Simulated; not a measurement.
# Li4Br4O8, PBE: a self-consistent calculation at fixed positions

Program: an electronic-structure code (development build), plane waves with its own PAW datasets. The cell is a known structure type with other elements put in, at an estimated volume. It was generated, and needn't be a real material.

## Input

Lengths are in Å, energies in eV and positions fractional. Keys for the starting density, mixing and convergence are left out.

```yaml
crystal:
  lattice:
    - [4.850377, 0.0, 0.0]
    - [0.0, 4.850377, 0.0]
    - [0.0, 0.0, 10.577299]
  atoms:
    - { symbol: Li, position: [0.25, 0.75, 0.25] }
    - { symbol: Li, position: [0.75, 0.25, 0.75] }
    - { symbol: Li, position: [0.75, 0.25, 0.25] }
    - { symbol: Li, position: [0.25, 0.75, 0.75] }
    - { symbol: Br, position: [0.75, 0.75, 0.0696] }
    - { symbol: Br, position: [0.75, 0.75, 0.5696] }
    - { symbol: Br, position: [0.25, 0.25, 0.4304] }
    - { symbol: Br, position: [0.25, 0.25, 0.9304] }
    - { symbol: O, position: [0.5565, 0.5565, 0.1575] }
    - { symbol: O, position: [0.9435, 0.5565, 0.6575] }
    - { symbol: O, position: [0.9435, 0.9435, 0.1575] }
    - { symbol: O, position: [0.5565, 0.9435, 0.6575] }
    - { symbol: O, position: [0.0565, 0.4435, 0.3425] }
    - { symbol: O, position: [0.4435, 0.4435, 0.8425] }
    - { symbol: O, position: [0.4435, 0.0565, 0.3425] }
    - { symbol: O, position: [0.0565, 0.0565, 0.8425] }
kpoints:
  mp_grid: { grid: [4, 4, 2], shift: [0.0, 0.0, 0.5] }
magnetization:
  spin_polarized: false
scf:
  occupations: { method: fermi_dirac }
  lower_state_search: "off"
hamiltonian:
  pseudopotentials: { kind: paw }
  xc: pbe
basis:
  ecutwfc: 420
```

## Result

- Free energy: -16480.0877 eV per cell, -1030.0055 eV per atom (its zero depends on the PAW datasets)
- Energy extrapolated to zero smearing: -16480.0877 eV per cell
- Valence electrons: 88
- k-points at the start of the run: 6
- Spin: not polarised

Electrons near each atom are the smooth valence density's integral over a sphere (radii in Å: Li 1.40, Br 1.40, O 0.95). The spheres may overlap, only waves up to 11 Å⁻¹ are summed, and the values aren't ionic charges.

| Atom | Electrons |
|---|---|
| Li 1 | 3.33 |
| Li 2 | 3.33 |
| Li 3 | 3.33 |
| Li 4 | 3.33 |
| Br 5 | 7.82 |
| Br 6 | 7.82 |
| Br 7 | 7.82 |
| Br 8 | 7.82 |
| O 9 | 5.83 |
| O 10 | 5.83 |
| O 11 | 5.83 |
| O 12 | 5.83 |
| O 13 | 5.83 |
| O 14 | 5.83 |
| O 15 | 5.83 |
| O 16 | 5.83 |

Long-wave Fourier components of the smooth valence density, as its integral over the cell times exp(-iG·r), in electrons:

| h k l | d, Å | Re | Im |
|---|---|---|---|
| 0 0 2 | 5.289 | -14.2 | 0.00 |
| 0 1 2 | 3.575 | 22.9 | 0.00 |
| 0 1 -2 | 3.575 | -22.9 | 0.00 |
| 1 0 2 | 3.575 | 22.9 | 0.00 |
| 1 0 -2 | 3.575 | -22.9 | 0.00 |
| 1 1 0 | 3.430 | -9.56 | 0.00 |
| 1 -1 0 | 3.430 | 9.56 | 0.00 |
| 1 1 1 | 3.263 | 17.7 | 0.00 |
| 1 1 -1 | 3.263 | 17.7 | 0.00 |
| 1 -1 1 | 3.263 | 17.7 | 0.00 |
| 1 -1 -1 | 3.263 | 17.7 | 0.00 |
| 1 1 2 | 2.878 | -12.2 | 0.00 |
| 1 1 -2 | 2.878 | -12.2 | 0.00 |
| 1 -1 2 | 2.878 | 12.2 | 0.00 |

This state isn't known to be the ground state.
